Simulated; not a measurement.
# Sc5Pd4Si6, r2SCAN: a self-consistent calculation at fixed positions

Program: an electronic-structure code (development build), plane waves with its own PAW datasets. The cell is a slab in vacuum. It was generated, and needn't be a real material.

## Input

Lengths are in Å, energies in eV and positions fractional. Keys for the starting density, mixing and convergence are left out.

```yaml
crystal:
  lattice:
    - [8.475235, 0.0, 0.0]
    - [-3.907653, -9.233907, 0.0]
    - [0.0, 0.0, 19.98197471]
  atoms:
    - { symbol: Sc, position: [0.991397, 0.201699, 0.5643114] }
    - { symbol: Sc, position: [0.270201, 0.843023, 0.47562925] }
    - { symbol: Sc, position: [0.734441, 0.364808, 0.46636227] }
    - { symbol: Sc, position: [0.706224, 0.842606, 0.52990478] }
    - { symbol: Sc, position: [0.314711, 0.33923, 0.42538338] }
    - { symbol: Pd, position: [0.451501, 0.337918, 0.57387049] }
    - { symbol: Pd, position: [0.905034, 0.673808, 0.48194974] }
    - { symbol: Pd, position: [0.568329, 0.105396, 0.54745753] }
    - { symbol: Pd, position: [0.106017, 0.491161, 0.45428017] }
    - { symbol: Si, position: [0.718951, 0.077724, 0.44980225] }
    - { symbol: Si, position: [0.953625, 0.485437, 0.57461662] }
    - { symbol: Si, position: [0.269931, 0.083512, 0.50696665] }
    - { symbol: Si, position: [0.015787, 0.873825, 0.54599812] }
    - { symbol: Si, position: [0.407377, 0.641986, 0.45179864] }
    - { symbol: Si, position: [0.578379, 0.517324, 0.51310796] }
kpoints:
  mp_grid: { grid: [3, 2, 1], shift: [0.0, 0.5, 0.0] }
magnetization:
  spin_polarized: false
scf:
  occupations: { method: cold, width: 0.0184 }
  lower_state_search: "off"
hamiltonian:
  pseudopotentials: { kind: paw }
  xc: r2scan
efield:
  axis: 3
  dipole_correction: true
basis:
  ecutwfc: 500
```

## Result

- Free energy: -42472.8282 eV per cell, -2831.5219 eV per atom (its zero depends on the PAW datasets)
- Energy extrapolated to zero smearing: -42472.8276 eV per cell
- Valence electrons: 151
- k-points at the start of the run: 3
- Spin: not polarised

Electrons near each atom are the smooth valence density's integral over a sphere (radii in Å: Sc 1.40, Pd 1.40, Si 1.40). The spheres may overlap, only waves up to 11 Å⁻¹ are summed, and the values aren't ionic charges.

| Atom | Electrons |
|---|---|
| Sc 1 | 9.14 |
| Sc 2 | 9.44 |
| Sc 3 | 9.46 |
| Sc 4 | 9.38 |
| Sc 5 | 9.32 |
| Pd 6 | 17.37 |
| Pd 7 | 17.38 |
| Pd 8 | 17.25 |
| Pd 9 | 17.25 |
| Si 10 | 3.06 |
| Si 11 | 2.85 |
| Si 12 | 3.27 |
| Si 13 | 3.44 |
| Si 14 | 3.20 |
| Si 15 | 3.76 |

Long-wave Fourier components of the smooth valence density, as its integral over the cell times exp(-iG·r), in electrons:

| h k l | d, Å | Re | Im |
|---|---|---|---|
| 0 0 1 | 19.982 | -142 | 4.63 |
| 0 0 2 | 9.991 | 116 | -7.41 |
| 0 1 0 | 9.234 | -19.0 | -17.6 |
| 0 1 1 | 8.382 | 26.1 | 23.5 |
| 0 1 -1 | 8.382 | 8.24 | 4.86 |
| 1 0 0 | 7.805 | -3.32 | 2.58 |
| 1 -1 0 | 7.597 | -10.0 | -15.2 |
| 1 0 1 | 7.270 | -4.48 | -11.9 |
| 1 0 -1 | 7.270 | 8.86 | 4.84 |
| 1 -1 1 | 7.101 | 14.6 | 19.6 |
| 1 -1 -1 | 7.101 | 6.66 | 10.3 |
| 0 1 2 | 6.781 | -28.2 | -22.6 |
| 0 1 -2 | 6.781 | 3.78 | 12.9 |
| 0 0 3 | 6.661 | -81.4 | 7.22 |

This state isn't known to be the ground state.
